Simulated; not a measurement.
# V2O2I2, PBE: a self-consistent calculation at fixed positions

Program: an electronic-structure code (development build), plane waves with its own PAW datasets. The cell is a known structure type with other elements put in, then strained and with its atoms displaced. It was generated, and needn't be a real material.

## Input

Lengths are in Å, energies in eV and positions fractional. Keys for the starting density, mixing and convergence are left out.

```yaml
crystal:
  lattice:
    - [4.109533, 0.003639, -0.000913]
    - [0.003258, 3.674803, 0.001689]
    - [-0.002037, 0.004211, 9.155232]
  atoms:
    - { symbol: V, position: [0.252764, 0.301518, 0.09541] }
    - { symbol: V, position: [0.766815, 0.69884, 0.887676] }
    - { symbol: O, position: [0.262703, 0.768729, 0.939097] }
    - { symbol: O, position: [0.757196, 0.243737, 0.032938] }
    - { symbol: I, position: [0.255482, 0.754982, 0.309879] }
    - { symbol: I, position: [0.764605, 0.207044, 0.682022] }
kpoints:
  mp_grid: { grid: [5, 5, 2], shift: [0.5, 0.5, 0.5] }
magnetization:
  spin_polarized: false
scf:
  occupations: { method: fermi_dirac }
  lower_state_search: "off"
hamiltonian:
  pseudopotentials: { kind: paw }
  xc: pbe
basis:
  ecutwfc: 420
```

## Result

- Free energy: -21986.6572 eV per cell, -3664.4429 eV per atom (its zero depends on the PAW datasets)
- Energy extrapolated to zero smearing: -21986.4704 eV per cell
- Valence electrons: 72
- k-points at the start of the run: 25
- Spin: not polarised

Electrons near each atom are the smooth valence density's integral over a sphere (radii in Å: V 1.40, O 0.95, I 1.40). The spheres may overlap, only waves up to 11 Å⁻¹ are summed, and the values aren't ionic charges.

| Atom | Electrons |
|---|---|
| V 1 | 11.94 |
| V 2 | 12.06 |
| O 3 | 5.57 |
| O 4 | 5.58 |
| I 5 | 15.13 |
| I 6 | 15.15 |

Long-wave Fourier components of the smooth valence density, as its integral over the cell times exp(-iG·r), in electrons:

| h k l | d, Å | Re | Im |
|---|---|---|---|
| 0 0 1 | 9.155 | 18.0 | 1.69 |
| 0 0 2 | 4.578 | -4.44 | 1.18 |
| 1 0 0 | 4.109 | 1.42 | -0.09 |
| 1 0 -1 | 3.750 | 30.6 | -2.84 |
| 1 0 1 | 3.748 | -30.2 | 0.99 |
| 0 1 0 | 3.675 | -1.66 | 0.40 |
| 0 1 1 | 3.411 | 2.01 | 1.90 |
| 0 1 -1 | 3.409 | -12.3 | -2.79 |
| 1 0 -2 | 3.059 | -3.92 | 0.21 |
| 1 0 2 | 3.057 | 3.22 | -0.34 |
| 0 0 3 | 3.052 | 18.3 | 1.92 |
| 0 1 2 | 2.867 | -35.6 | -4.93 |
| 0 1 -2 | 2.864 | 30.1 | -1.78 |
| 1 1 0 | 2.742 | 11.9 | 1.14 |

This state isn't known to be the ground state.
